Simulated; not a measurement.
# SrPd2As2O8, r2SCAN +U: a self-consistent calculation at fixed positions

Program: an electronic-structure code (development build), plane waves with its own PAW datasets. The cell is a known structure type with other elements put in, at an estimated volume. It was generated, and needn't be a real material.

## Input

Lengths are in Å, energies in eV and positions fractional. Keys for the starting density, mixing and convergence are left out.

```yaml
crystal:
  lattice:
    - [4.956062, 0.0, 0.0]
    - [-2.478031, 4.292077, 0.0]
    - [0.0, -2.861381, 7.75067]
  atoms:
    - { symbol: Sr, position: [0.0, 0.0, 0.0] }
    - { symbol: Pd, position: [0.17014, 0.34028, 0.51042] }
    - { symbol: Pd, position: [0.82986, 0.65972, 0.48958] }
    - { symbol: As, position: [0.42524, 0.85058, 0.27582] }
    - { symbol: As, position: [0.57476, 0.14942, 0.72418] }
    - { symbol: O, position: [0.35475, 0.7096, 0.06435] }
    - { symbol: O, position: [0.64525, 0.2904, 0.93565] }
    - { symbol: O, position: [0.13106, 0.56702, 0.34428] }
    - { symbol: O, position: [0.77726, 0.90832, 0.34428] }
    - { symbol: O, position: [0.43596, 0.21322, 0.34428] }
    - { symbol: O, position: [0.86894, 0.43298, 0.65572] }
    - { symbol: O, position: [0.22274, 0.09168, 0.65572] }
    - { symbol: O, position: [0.56404, 0.78678, 0.65572] }
kpoints:
  mp_grid: { grid: [4, 5, 3], shift: [0.0, 0.0, 0.0] }
magnetization:
  spin_polarized: false
scf:
  occupations: { method: fermi_dirac }
  lower_state_search: "off"
hamiltonian:
  pseudopotentials: { kind: paw }
  xc: r2scan
  hubbard:
    projectors: all-electron-ortho-atomic
    sites: [{ species: Pd, l: d, u_eff: 2.79 }]
basis:
  ecutwfc: 500
```

## Result

- Free energy: -31795.7056 eV per cell, -2445.8235 eV per atom (its zero depends on the PAW datasets)
- Energy extrapolated to zero smearing: -31795.6032 eV per cell
- Valence electrons: 124
- k-points at the start of the run: 31
- Spin: not polarised

Electrons near each atom are the smooth valence density's integral over a sphere (radii in Å: Sr 1.40, Pd 1.40, As 1.40, O 0.95). The spheres may overlap, only waves up to 11 Å⁻¹ are summed, and the values aren't ionic charges.

| Atom | Electrons |
|---|---|
| Sr 1 | 7.87 |
| Pd 2 | 17.73 |
| Pd 3 | 17.73 |
| As 4 | 17.09 |
| As 5 | 17.09 |
| O 6 | 5.82 |
| O 7 | 5.82 |
| O 8 | 5.86 |
| O 9 | 5.86 |
| O 10 | 5.86 |
| O 11 | 5.86 |
| O 12 | 5.86 |
| O 13 | 5.86 |

Eigenvalues of the Hubbard occupation matrices (for one spin):

- Pd 2 4d: 0.68 0.69 0.99 0.99 0.99
- Pd 3 4d: 0.68 0.69 0.99 0.99 0.99

Long-wave Fourier components of the smooth valence density, as its integral over the cell times exp(-iG·r), in electrons:

| h k l | d, Å | Re | Im |
|---|---|---|---|
| 0 0 1 | 7.751 | -37.8 | 0.00 |
| 0 1 -1 | 4.221 | -8.11 | 0.00 |
| 1 0 0 | 4.221 | -8.11 | 0.00 |
| 1 -1 0 | 4.221 | -8.12 | 0.00 |
| 0 1 0 | 4.027 | 3.56 | 0.00 |
| 1 0 -1 | 4.026 | 3.56 | 0.00 |
| 1 -1 1 | 4.026 | 3.54 | 0.00 |
| 0 0 2 | 3.875 | 7.22 | 0.00 |
| 1 0 1 | 3.453 | -21.2 | 0.00 |
| 1 -1 -1 | 3.453 | -21.2 | 0.00 |
| 0 1 -2 | 3.453 | -21.2 | 0.00 |
| 0 1 1 | 3.154 | 33.6 | 0.00 |
| 1 0 -2 | 3.154 | 33.6 | 0.00 |
| 1 -1 2 | 3.154 | 33.6 | 0.00 |

This state isn't known to be the ground state.
